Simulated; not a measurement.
# Bi4O6, a composed functional: a self-consistent calculation at fixed positions

Program: an electronic-structure code (development build), plane waves with its own PAW datasets. The cell is strained, with displaced atoms. It was generated, and needn't be a real material.

## Input

Lengths are in Å, energies in eV and positions fractional. Keys for the starting density, mixing and convergence are left out.

```yaml
crystal:
  lattice:
    - [5.476543, 0.032108, 0.053121]
    - [0.032108, 5.56247, 0.003098]
    - [0.053121, 0.003098, 5.548571]
  atoms:
    - { symbol: Bi, position: [0.741019, 0.772191, 0.722388] }
    - { symbol: Bi, position: [0.819666, 0.305749, 0.234948] }
    - { symbol: Bi, position: [0.27974, 0.247272, 0.716071] }
    - { symbol: Bi, position: [0.192694, 0.749237, 0.283885] }
    - { symbol: O, position: [0.998932, 0.488912, 0.458852] }
    - { symbol: O, position: [0.990239, 0.439345, 0.009014] }
    - { symbol: O, position: [0.412428, 0.98038, 0.478169] }
    - { symbol: O, position: [0.951086, 0.94168, 0.526521] }
    - { symbol: O, position: [0.546169, 0.015764, 0.983502] }
    - { symbol: O, position: [0.538954, 0.507492, 0.973201] }
kpoints:
  mp_grid: { grid: [2, 2, 2], shift: [0, 0, 0] }
magnetization:
  spin_polarized: false
scf:
  occupations: { method: fermi_dirac }
hamiltonian:
  pseudopotentials: { kind: paw }
  xc:
    exchange: hjs_pbesol
    correlation: pbesol
    exx: { coeff: 0.292, omega: 0.162 }
basis:
  ecutwfc: 420
```

## Result

The hybrid ran on the mesh above. Its free energy and density were then corrected to a 4×3×3 mesh, by adding the change that a PBEsol run showed between the two meshes.

- Free energy: -52534.8864 eV per cell, -5253.4886 eV per atom (its zero depends on the PAW datasets)
- Valence electrons: 96
- k-points at the start of the run: 8
- Spin: not polarised

Electrons near each atom are the smooth valence density's integral over a sphere (radii in Å: Bi 1.40, O 0.95). The spheres may overlap, only waves up to 11 Å⁻¹ are summed, and the values aren't ionic charges.

| Atom | Electrons |
|---|---|
| Bi 1 | 13.06 |
| Bi 2 | 13.73 |
| Bi 3 | 12.59 |
| Bi 4 | 12.91 |
| O 5 | 5.91 |
| O 6 | 5.96 |
| O 7 | 5.73 |
| O 8 | 5.88 |
| O 9 | 5.56 |
| O 10 | 5.56 |

Long-wave Fourier components of the smooth valence density, as its integral over the cell times exp(-iG·r), in electrons:

| h k l | d, Å | Re | Im |
|---|---|---|---|
| 0 1 0 | 5.562 | -2.28 | 0.48 |
| 0 0 1 | 5.548 | -5.53 | -0.25 |
| 1 0 0 | 5.476 | 7.00 | 2.06 |
| 1 0 1 | 3.935 | -11.6 | -4.24 |
| 0 1 1 | 3.930 | -10.4 | -0.66 |
| 0 1 -1 | 3.926 | -10.3 | -12.8 |
| 1 1 0 | 3.925 | -13.0 | -3.11 |
| 1 -1 0 | 3.880 | -9.63 | -3.09 |
| 1 0 -1 | 3.860 | -8.89 | 18.3 |
| 1 1 1 | 3.226 | -3.33 | -30.0 |
| 1 -1 1 | 3.199 | -4.77 | 39.5 |
| 1 1 -1 | 3.183 | 8.31 | 24.1 |
| 1 -1 -1 | 3.160 | -0.65 | -30.7 |
| 0 2 0 | 2.781 | -3.72 | 12.6 |

This state isn't known to be the ground state.
